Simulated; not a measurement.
# TmPb3, a composed functional: a self-consistent calculation at fixed positions

Program: an electronic-structure code (development build), plane waves with its own PAW datasets. The cell is strained, with displaced atoms. It was generated, and needn't be a real material.

## Input

Lengths are in Å, energies in eV and positions fractional. Keys for the starting density, mixing and convergence are left out.

```yaml
crystal:
  lattice:
    - [4.792404, -0.011156, -0.00431]
    - [-0.011156, 4.793999, -0.005016]
    - [-0.00431, -0.005016, 4.803178]
  atoms:
    - { symbol: Tm, position: [0.994695, 0.012136, 0.984128] }
    - { symbol: Pb, position: [0.983217, 0.536111, 0.50603] }
    - { symbol: Pb, position: [0.48997, 0.017979, 0.481069] }
    - { symbol: Pb, position: [0.514248, 0.485225, 0.015809] }
kpoints:
  mp_grid: { grid: [4, 4, 4], shift: [0.5, 0.5, 0.5] }
magnetization:
  spin_polarized: false
scf:
  occupations: { method: gaussian, width: 0.052 }
  lower_state_search: "off"
hamiltonian:
  pseudopotentials: { kind: paw }
  xc: { exchange: { slater: 0.86, rpw86: 0.14 }, correlation: pbe }
basis:
  ecutwfc: 420
```

## Result

- Free energy: -47376.3088 eV per cell, -11844.0772 eV per atom (its zero depends on the PAW datasets)
- Energy extrapolated to zero smearing: -47376.2875 eV per cell
- Valence electrons: 65
- k-points at the start of the run: 32
- Spin: not polarised

Electrons near each atom are the smooth valence density's integral over a sphere (radii in Å: Tm 1.40, Pb 1.40). The spheres may overlap, only waves up to 11 Å⁻¹ are summed, and the values aren't ionic charges.

| Atom | Electrons |
|---|---|
| Tm 1 | 20.88 |
| Pb 2 | 12.04 |
| Pb 3 | 12.03 |
| Pb 4 | 12.05 |

Long-wave Fourier components of the smooth valence density, as its integral over the cell times exp(-iG·r), in electrons:

| h k l | d, Å | Re | Im |
|---|---|---|---|
| 0 0 1 | 4.803 | 8.58 | 0.02 |
| 0 1 0 | 4.794 | 8.84 | -1.26 |
| 1 0 0 | 4.792 | 8.63 | 2.04 |
| 1 -1 0 | 3.397 | 8.73 | -3.88 |
| 0 1 -1 | 3.397 | 8.35 | -4.19 |
| 1 0 -1 | 3.396 | 8.42 | -2.86 |
| 0 1 1 | 3.389 | 8.08 | -1.79 |
| 1 0 1 | 3.389 | 8.26 | 4.75 |
| 1 1 0 | 3.381 | 8.44 | 0.74 |
| 1 -1 1 | 2.774 | 34.3 | 5.19 |
| 1 -1 -1 | 2.773 | 35.0 | 2.44 |
| 1 1 -1 | 2.768 | 35.1 | -3.15 |
| 1 1 1 | 2.761 | 35.2 | -0.40 |
| 0 0 2 | 2.402 | 30.1 | 2.47 |

This state isn't known to be the ground state.
